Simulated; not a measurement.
# Ti4P4, PBE +U: a self-consistent calculation at fixed positions

Program: an electronic-structure code (development build), plane waves with its own PAW datasets. The cell is strained, with displaced atoms. It was generated, and needn't be a real material.

## Input

Lengths are in Å, energies in eV and positions fractional. Keys for the starting density, mixing and convergence are left out.

```yaml
crystal:
  lattice:
    - [3.491813, -0.044058, -0.007269]
    - [-1.784062, 3.107656, -0.015199]
    - [-0.024312, -0.072737, 11.691096]
  atoms:
    - { symbol: Ti, position: [0.353105, 0.68673, 0.138151] }
    - { symbol: Ti, position: [0.694313, 0.318875, 0.582938] }
    - { symbol: Ti, position: [0.314122, 0.612161, 0.378807] }
    - { symbol: Ti, position: [0.671206, 0.377801, 0.873652] }
    - { symbol: P, position: [0.983033, 0.049529, 0.00261] }
    - { symbol: P, position: [0.980648, 0.921081, 0.505492] }
    - { symbol: P, position: [0.695901, 0.344808, 0.241192] }
    - { symbol: P, position: [0.309182, 0.615019, 0.746585] }
kpoints:
  mp_grid: { grid: [6, 6, 2], shift: [0.0, 0.5, 0.5] }
magnetization:
  spin_polarized: true
  magnetic_field: -15.38
scf:
  occupations: { method: fermi_dirac, width: 0.0131 }
hamiltonian:
  pseudopotentials: { kind: paw }
  xc: pbe
  hubbard:
    projectors: all-electron-ortho-atomic
    sites: [{ species: Ti, l: d, u_eff: 6.81 }]
basis:
  ecutwfc: 420
```

## Result

- Free energy: -13004.9741 eV per cell, -1625.6218 eV per atom (its zero depends on the PAW datasets)
- Energy extrapolated to zero smearing: -13004.9736 eV per cell
- Valence electrons: 68
- k-points at the start of the run: 36
- Spin: collinear
- Total spin moment of the cell: about -0.8 μB

Electrons near each atom are the smooth valence density's integral over a sphere (radii in Å: Ti 1.40, P 1.39). The spheres may overlap, only waves up to 11 Å⁻¹ are summed, and the values aren't ionic charges. The spin moments are the program's own, from other spheres that don't overlap.

| Atom | Electrons | Spin moment, μB |
|---|---|---|
| Ti 1 | 11.19 | -0.74 |
| Ti 2 | 11.37 | -0.75 |
| Ti 3 | 11.08 | 1.41 |
| Ti 4 | 10.96 | -0.84 |
| P 5 | 4.86 | 0.09 |
| P 6 | 5.49 | 0.03 |
| P 7 | 5.11 | 0.02 |
| P 8 | 4.71 | 0.13 |

Long-wave Fourier components of the smooth valence density, as its integral over the cell times exp(-iG·r), in electrons:

| h k l | d, Å | Re | Im |
|---|---|---|---|
| 0 0 1 | 11.690 | -2.66 | -2.71 |
| 0 0 2 | 5.845 | 3.78 | 0.56 |
| 0 0 3 | 3.897 | -8.40 | 3.83 |
| 0 1 0 | 3.085 | -16.0 | -0.15 |
| 1 -1 0 | 3.071 | -11.3 | 1.54 |
| 1 0 0 | 3.006 | -10.7 | 1.08 |
| 0 1 -1 | 2.992 | -11.2 | 0.93 |
| 0 1 1 | 2.974 | 13.6 | 2.05 |
| 1 -1 1 | 2.972 | 16.0 | 0.83 |
| 1 -1 -1 | 2.969 | -11.7 | -0.97 |
| 0 0 4 | 2.923 | -17.3 | -3.32 |
| 1 0 -1 | 2.918 | 12.3 | -1.85 |
| 1 0 1 | 2.905 | -14.4 | 1.42 |
| 0 1 -2 | 2.742 | 2.47 | 1.85 |

This state isn't known to be the ground state.
